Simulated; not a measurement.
# Pd2Sc2O4S, r2SCAN: a self-consistent calculation at fixed positions

Program: an electronic-structure code (development build), plane waves with its own PAW datasets. The cell is a crystal's, with a point defect. It was generated, and needn't be a real material.

## Input

Lengths are in Å, energies in eV and positions fractional. Keys for the starting density, mixing and convergence are left out.

```yaml
crystal:
  lattice:
    - [1.729551, 2.994898, -0.001184]
    - [-1.731553, 2.996054, -0.001067]
    - [-0.000443, -0.004954, 13.190439]
  atoms:
    - { symbol: Pd, position: [0.32191, 0.305116, 0.283887] }
    - { symbol: Pd, position: [0.664415, 0.665532, 0.741741] }
    - { symbol: Sc, position: [0.966464, 0.014018, 0.02264] }
    - { symbol: Sc, position: [0.944435, 0.09351, 0.478886] }
    - { symbol: O, position: [0.313531, 0.332331, 0.077608] }
    - { symbol: O, position: [0.634746, 0.759847, 0.5835] }
    - { symbol: O, position: [0.291717, 0.309021, 0.410777] }
    - { symbol: O, position: [0.674479, 0.622181, 0.914792] }
    - { symbol: S, position: [0.304148, 0.348379, 0.66812] }
kpoints:
  mp_grid: { grid: [6, 6, 2], shift: [0.0, 0.5, 0.5] }
magnetization:
  spin_polarized: false
scf:
  occupations: { method: fermi_dirac }
  lower_state_search: "off"
hamiltonian:
  pseudopotentials: { kind: paw }
  xc: r2scan
total_charge: -1
basis:
  ecutwfc: 500
```

## Result

- Free energy: -21424.3998 eV per cell, -2380.4889 eV per atom (its zero depends on the PAW datasets)
- Energy extrapolated to zero smearing: -21424.3338 eV per cell
- Valence electrons: 89
- k-points at the start of the run: 36
- Spin: not polarised

Electrons near each atom are the smooth valence density's integral over a sphere (radii in Å: Pd 1.40, Sc 1.40, O 0.95, S 1.32). The spheres may overlap, only waves up to 11 Å⁻¹ are summed, and the values aren't ionic charges.

| Atom | Electrons |
|---|---|
| Pd 1 | 17.92 |
| Pd 2 | 17.77 |
| Sc 3 | 9.60 |
| Sc 4 | 9.81 |
| O 5 | 5.71 |
| O 6 | 5.69 |
| O 7 | 6.01 |
| O 8 | 5.58 |
| S 9 | 5.85 |

Long-wave Fourier components of the smooth valence density, as its integral over the cell times exp(-iG·r), in electrons:

| h k l | d, Å | Re | Im |
|---|---|---|---|
| 0 0 1 | 13.190 | -7.22 | 2.54 |
| 0 0 2 | 6.595 | -4.25 | 1.18 |
| 0 0 3 | 4.397 | 15.9 | -8.90 |
| 0 0 4 | 3.298 | 21.1 | -5.28 |
| 0 1 0 | 2.998 | -6.78 | -7.68 |
| 1 0 0 | 2.996 | -7.84 | -0.66 |
| 1 1 0 | 2.995 | -14.2 | -1.25 |
| 0 1 -1 | 2.923 | 25.9 | 8.93 |
| 0 1 1 | 2.923 | -27.6 | 0.07 |
| 1 0 -1 | 2.922 | 27.2 | 6.85 |
| 1 1 -1 | 2.922 | -17.3 | -0.60 |
| 1 0 1 | 2.921 | -22.9 | -1.86 |
| 1 1 1 | 2.921 | 27.8 | -0.20 |
| 0 1 -2 | 2.729 | 10.4 | -0.36 |

This state isn't known to be the ground state.
